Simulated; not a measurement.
# AgHg2Ti, a composed functional: a self-consistent calculation at fixed positions

Program: an electronic-structure code (development build), plane waves with its own PAW datasets. The cell is strained, with displaced atoms. It was generated, and needn't be a real material.

## Input

Lengths are in Å, energies in eV and positions fractional. Keys for the starting density, mixing and convergence are left out.

```yaml
crystal:
  lattice:
    - [4.085118, 0.021459, -0.001639]
    - [0.021459, 4.102966, 0.04938]
    - [-0.001604, 0.048309, 3.981732]
  atoms:
    - { symbol: Ag, position: [0.996973, 0.023737, 0.998366] }
    - { symbol: Hg, position: [0.998409, 0.492129, 0.507787] }
    - { symbol: Hg, position: [0.509134, 0.991877, 0.500673] }
    - { symbol: Ti, position: [0.489852, 0.515957, 0.988684] }
kpoints:
  mp_grid: { grid: [5, 5, 5], shift: [0.0, 0.5, 0.0] }
magnetization:
  spin_polarized: false
scf:
  occupations: { method: fermi_dirac }
  lower_state_search: "off"
hamiltonian:
  pseudopotentials: { kind: paw }
  xc: { exchange: { rpw86: 0.26, b88: 0.74 }, correlation: lyp }
basis:
  ecutwfc: 420
```

## Result

- Free energy: -37822.6405 eV per cell, -9455.6601 eV per atom (its zero depends on the PAW datasets)
- Energy extrapolated to zero smearing: -37822.5651 eV per cell
- Valence electrons: 71
- k-points at the start of the run: 63
- Spin: not polarised

Electrons near each atom are the smooth valence density's integral over a sphere (radii in Å: Ag 1.40, Hg 1.40, Ti 1.40). The spheres may overlap, only waves up to 11 Å⁻¹ are summed, and the values aren't ionic charges.

| Atom | Electrons |
|---|---|
| Ag 1 | 18.35 |
| Hg 2 | 18.92 |
| Hg 3 | 18.91 |
| Ti 4 | 10.91 |

Long-wave Fourier components of the smooth valence density, as its integral over the cell times exp(-iG·r), in electrons:

| h k l | d, Å | Re | Im |
|---|---|---|---|
| 0 1 0 | 4.102 | 5.99 | -1.32 |
| 1 0 0 | 4.085 | 6.16 | 0.74 |
| 0 0 1 | 3.981 | -6.48 | 1.59 |
| 1 1 0 | 2.910 | -4.98 | -2.52 |
| 0 1 1 | 2.892 | 5.12 | -2.07 |
| 1 -1 0 | 2.879 | -5.02 | 5.00 |
| 1 0 -1 | 2.852 | 5.19 | -1.17 |
| 1 0 1 | 2.850 | 5.23 | -0.86 |
| 0 1 -1 | 2.823 | 5.06 | -0.23 |
| 1 1 1 | 2.368 | 35.6 | -1.02 |
| 1 -1 -1 | 2.353 | 35.3 | 1.22 |
| 1 1 -1 | 2.331 | 34.9 | -1.01 |
| 1 -1 1 | 2.314 | 34.3 | 1.20 |
| 0 2 0 | 2.051 | 29.2 | -1.92 |

This state isn't known to be the ground state.
